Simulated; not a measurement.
# WCu2S4, r2SCAN +U: a self-consistent calculation at fixed positions

Program: an electronic-structure code (development build), plane waves with its own PAW datasets. The cell matches entry 7117863 of the Crystallography Open Database, at 1.010 times its volume per atom.

## Input

Lengths are in Å, energies in eV and positions fractional. Keys for the starting density, mixing and convergence are left out.

```yaml
crystal:
  lattice:
    - [-2.73158884, 2.73158884, 5.05182476]
    - [2.73158884, -2.73158884, 5.05182476]
    - [2.73158884, 2.73158884, -5.05182476]
  atoms:
    - { symbol: W, position: [0.0, 0.0, 0.0] }
    - { symbol: Cu, position: [0.0, 0.5, 0.5] }
    - { symbol: Cu, position: [0.5, 0.0, 0.5] }
    - { symbol: S, position: [0.357, 0.357, 0.4762] }
    - { symbol: S, position: [0.643, 0.1192, 0.0] }
    - { symbol: S, position: [0.8808, 0.8808, 0.5238] }
    - { symbol: S, position: [0.1192, 0.643, 0.0] }
kpoints:
  mp_grid: { grid: [4, 4, 5], shift: [0.0, 0.0, 0.5] }
magnetization:
  spin_polarized: true
scf:
  occupations: { method: cold, width: 0.019 }
hamiltonian:
  pseudopotentials: { kind: paw }
  xc: r2scan
  hubbard:
    projectors: all-electron-ortho-atomic
    sites: [{ species: Cu, l: d, u_eff: 5.24 }]
basis:
  ecutwfc: 500
```

## Result

- Free energy: -27285.4284 eV per cell, -3897.9183 eV per atom (its zero depends on the PAW datasets)
- Energy extrapolated to zero smearing: -27285.4284 eV per cell
- Valence electrons: 76
- k-points at the start of the run: 27
- Spin: collinear, with every site's spin moment under 0.01 μB

Electrons near each atom are the smooth valence density's integral over a sphere (radii in Å: W 1.40, Cu 1.40, S 1.32). The spheres may overlap, only waves up to 11 Å⁻¹ are summed, and the values aren't ionic charges.

| Atom | Electrons |
|---|---|
| W 1 | 13.03 |
| Cu 2 | 19.00 |
| Cu 3 | 19.00 |
| S 4 | 5.55 |
| S 5 | 5.55 |
| S 6 | 5.55 |
| S 7 | 5.55 |

Long-wave Fourier components of the smooth valence density, as its integral over the cell times exp(-iG·r), in electrons:

| h k l | d, Å | Re | Im |
|---|---|---|---|
| 1 1 -1 | 5.052 | 46.3 | 0.00 |
| 1 0 -1 | 4.806 | 11.5 | 0.00 |
| 0 1 0 | 4.806 | 11.5 | 0.00 |
| 0 1 -1 | 4.806 | 11.5 | 0.00 |
| 1 0 0 | 4.806 | 11.5 | 0.00 |
| 1 -1 0 | 3.863 | -22.7 | 0.00 |
| 0 0 1 | 3.863 | -22.7 | 0.00 |
| 0 2 -1 | 3.069 | -22.0 | -10.7 |
| 1 1 -2 | 3.069 | -22.0 | 10.7 |
| 2 0 -1 | 3.069 | -22.0 | -10.7 |
| 1 1 0 | 3.069 | -22.0 | 10.7 |
| 2 1 -2 | 2.867 | 6.39 | 0.00 |
| 1 2 -2 | 2.867 | 6.39 | 0.00 |
| 1 2 -1 | 2.867 | 6.39 | 0.00 |

This state isn't known to be the ground state.
